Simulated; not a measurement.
# TlCl, revPBE: a self-consistent calculation at fixed positions

Program: an electronic-structure code (development build), plane waves with its own PAW datasets. The cell is a known structure type with other elements put in, at an estimated volume. It was generated, and needn't be a real material.

## Input

Lengths are in Å, energies in eV and positions fractional. Keys for the starting density, mixing and convergence are left out.

```yaml
crystal:
  lattice:
    - [3.822849, 0.0, 0.0]
    - [0.0, 3.822849, 0.0]
    - [0.0, 0.0, 3.822849]
  atoms:
    - { symbol: Tl, position: [0.0, 0.0, 0.0] }
    - { symbol: Cl, position: [0.5, 0.5, 0.5] }
kpoints:
  mp_grid: { grid: [5, 5, 5], shift: [0.0, 0.0, 0.0] }
magnetization:
  spin_polarized: false
scf:
  occupations: { method: fermi_dirac, width: 0.0482 }
  lower_state_search: "off"
hamiltonian:
  pseudopotentials: { kind: paw }
  xc: revpbe
basis:
  ecutwfc: 420
```

## Result

- Free energy: -12538.9484 eV per cell, -6269.4742 eV per atom (its zero depends on the PAW datasets)
- Energy extrapolated to zero smearing: -12538.9484 eV per cell
- Valence electrons: 20
- k-points at the start of the run: 10
- Spin: not polarised

Electrons near each atom are the smooth valence density's integral over a sphere (radii in Å: Tl 1.40, Cl 1.28). The spheres may overlap, only waves up to 11 Å⁻¹ are summed, and the values aren't ionic charges.

| Atom | Electrons |
|---|---|
| Tl 1 | 11.12 |
| Cl 2 | 6.18 |

Long-wave Fourier components of the smooth valence density, as its integral over the cell times exp(-iG·r), in electrons:

| h k l | d, Å | Re | Im |
|---|---|---|---|
| 0 0 1 | 3.823 | 3.86 | 0.00 |
| 0 1 0 | 3.823 | 3.86 | 0.00 |
| 1 0 0 | 3.823 | 3.86 | 0.00 |
| 0 1 1 | 2.703 | 9.15 | 0.00 |
| 0 1 -1 | 2.703 | 9.15 | 0.00 |
| 1 0 1 | 2.703 | 9.15 | 0.00 |
| 1 0 -1 | 2.703 | 9.15 | 0.00 |
| 1 1 0 | 2.703 | 9.15 | 0.00 |
| 1 -1 0 | 2.703 | 9.15 | 0.00 |
| 1 1 1 | 2.207 | 2.78 | 0.00 |
| 1 1 -1 | 2.207 | 2.78 | 0.00 |
| 1 -1 1 | 2.207 | 2.78 | 0.00 |
| 1 -1 -1 | 2.207 | 2.78 | 0.00 |
| 0 0 2 | 1.911 | 4.64 | 0.00 |

This state isn't known to be the ground state.
